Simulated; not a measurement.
# Bi2Cd2I2Se4, PBE: a self-consistent calculation at fixed positions

Program: an electronic-structure code (development build), plane waves with its own PAW datasets. The cell is strained, with displaced atoms. It was generated, and needn't be a real material.

## Input

Lengths are in Å, energies in eV and positions fractional. Keys for the starting density, mixing and convergence are left out.

```yaml
crystal:
  lattice:
    - [0.044508, 4.224048, -0.001297]
    - [6.814791, -2.039512, -0.010807]
    - [0.173818, 0.004815, -10.398398]
  atoms:
    - { symbol: Bi, position: [0.223665, 0.551989, 0.288355] }
    - { symbol: Bi, position: [0.698479, 0.425499, 0.696949] }
    - { symbol: Cd, position: [0.968763, 0.972132, 0.499722] }
    - { symbol: Cd, position: [0.968103, 0.985354, 0.973739] }
    - { symbol: I, position: [0.471241, 0.762462, 0.927624] }
    - { symbol: I, position: [0.700488, 0.319985, 0.07802] }
    - { symbol: Se, position: [0.966963, 0.841533, 0.221856] }
    - { symbol: Se, position: [0.048765, 0.142341, 0.76121] }
    - { symbol: Se, position: [0.375313, 0.722517, 0.553773] }
    - { symbol: Se, position: [0.614221, 0.286492, 0.46121] }
kpoints:
  mp_grid: { grid: [5, 3, 2], shift: [0.5, 0.0, 0.0] }
magnetization:
  spin_polarized: false
scf:
  occupations: { method: fermi_dirac, width: 0.0235 }
  lower_state_search: "off"
hamiltonian:
  pseudopotentials: { kind: paw }
  xc: pbe
basis:
  ecutwfc: 420
```

## Result

- Free energy: -78206.3039 eV per cell, -7820.6304 eV per atom (its zero depends on the PAW datasets)
- Energy extrapolated to zero smearing: -78206.3039 eV per cell
- Valence electrons: 168
- k-points at the start of the run: 16
- Spin: not polarised

Electrons near each atom are the smooth valence density's integral over a sphere (radii in Å: Bi 1.40, Cd 1.40, I 1.40, Se 1.40). The spheres may overlap, only waves up to 11 Å⁻¹ are summed, and the values aren't ionic charges.

| Atom | Electrons |
|---|---|
| Bi 1 | 12.59 |
| Bi 2 | 12.64 |
| Cd 3 | 18.55 |
| Cd 4 | 19.04 |
| I 5 | 15.32 |
| I 6 | 15.07 |
| Se 7 | 14.95 |
| Se 8 | 15.02 |
| Se 9 | 14.92 |
| Se 10 | 14.93 |

Long-wave Fourier components of the smooth valence density, as its integral over the cell times exp(-iG·r), in electrons:

| h k l | d, Å | Re | Im |
|---|---|---|---|
| 0 0 1 | 10.398 | -5.12 | 3.80 |
| 0 1 0 | 6.835 | 18.6 | 5.62 |
| 0 1 1 | 5.760 | 20.2 | 10.7 |
| 0 1 -1 | 5.664 | -1.79 | -6.07 |
| 0 0 2 | 5.199 | 26.7 | -1.85 |
| 0 1 2 | 4.175 | 19.7 | 15.2 |
| 0 1 -2 | 4.102 | 30.2 | -5.43 |
| 1 0 0 | 4.059 | 19.1 | 13.7 |
| 1 -1 0 | 4.011 | 19.0 | 1.73 |
| 1 0 1 | 3.789 | 5.95 | 1.76 |
| 1 0 -1 | 3.774 | 7.65 | 14.3 |
| 1 -1 -1 | 3.749 | 18.8 | -3.48 |
| 1 -1 1 | 3.736 | -8.25 | 14.6 |
| 0 0 3 | 3.466 | -8.44 | 9.35 |

This state isn't known to be the ground state.
